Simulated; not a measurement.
# HfAu, a composed functional: a self-consistent calculation at fixed positions

Program: an electronic-structure code (development build), plane waves with its own PAW datasets. The cell is a known structure type with other elements put in, at an estimated volume. It was generated, and needn't be a real material.

## Input

Lengths are in Å, energies in eV and positions fractional. Keys for the starting density, mixing and convergence are left out.

```yaml
crystal:
  lattice:
    - [3.289586, 0.0, 0.0]
    - [0.0, 3.289586, 0.0]
    - [0.0, 0.0, 3.289586]
  atoms:
    - { symbol: Hf, position: [0.0, 0.0, 0.0] }
    - { symbol: Au, position: [0.5, 0.5, 0.5] }
kpoints:
  mp_grid: { grid: [6, 6, 6], shift: [0.0, 0.0, 0.0] }
magnetization:
  spin_polarized: false
scf:
  occupations: { method: fermi_dirac }
  lower_state_search: "off"
hamiltonian:
  pseudopotentials: { kind: paw }
  xc: { exchange: r2scan, correlation: pbe }
basis:
  ecutwfc: 500
```

## Result

- Free energy: -28893.2213 eV per cell, -14446.6106 eV per atom (its zero depends on the PAW datasets)
- Energy extrapolated to zero smearing: -28893.1952 eV per cell
- Valence electrons: 45
- k-points at the start of the run: 20
- Spin: not polarised

Electrons near each atom are the smooth valence density's integral over a sphere (radii in Å: Hf 1.40, Au 1.40). The spheres may overlap, only waves up to 11 Å⁻¹ are summed, and the values aren't ionic charges.

| Atom | Electrons |
|---|---|
| Hf 1 | 24.02 |
| Au 2 | 18.19 |

Long-wave Fourier components of the smooth valence density, as the integral over the cell of the density times exp(-iG·r), in electrons:

| h k l | d, Å | Re | Im |
|---|---|---|---|
| 0 0 1 | 3.290 | 5.73 | 0.00 |
| 0 1 0 | 3.290 | 5.73 | 0.00 |
| 1 0 0 | 3.290 | 5.73 | 0.00 |
| 0 1 1 | 2.326 | 23.0 | 0.00 |
| 0 1 -1 | 2.326 | 23.0 | 0.00 |
| 1 0 1 | 2.326 | 23.0 | 0.00 |
| 1 0 -1 | 2.326 | 23.0 | 0.00 |
| 1 1 0 | 2.326 | 23.0 | 0.00 |
| 1 -1 0 | 2.326 | 23.0 | 0.00 |
| 1 1 1 | 1.899 | 5.09 | 0.00 |
| 1 1 -1 | 1.899 | 5.09 | 0.00 |
| 1 -1 1 | 1.899 | 5.09 | 0.00 |
| 1 -1 -1 | 1.899 | 5.09 | 0.00 |
| 0 0 2 | 1.645 | 14.0 | 0.00 |

This state isn't known to be the ground state.
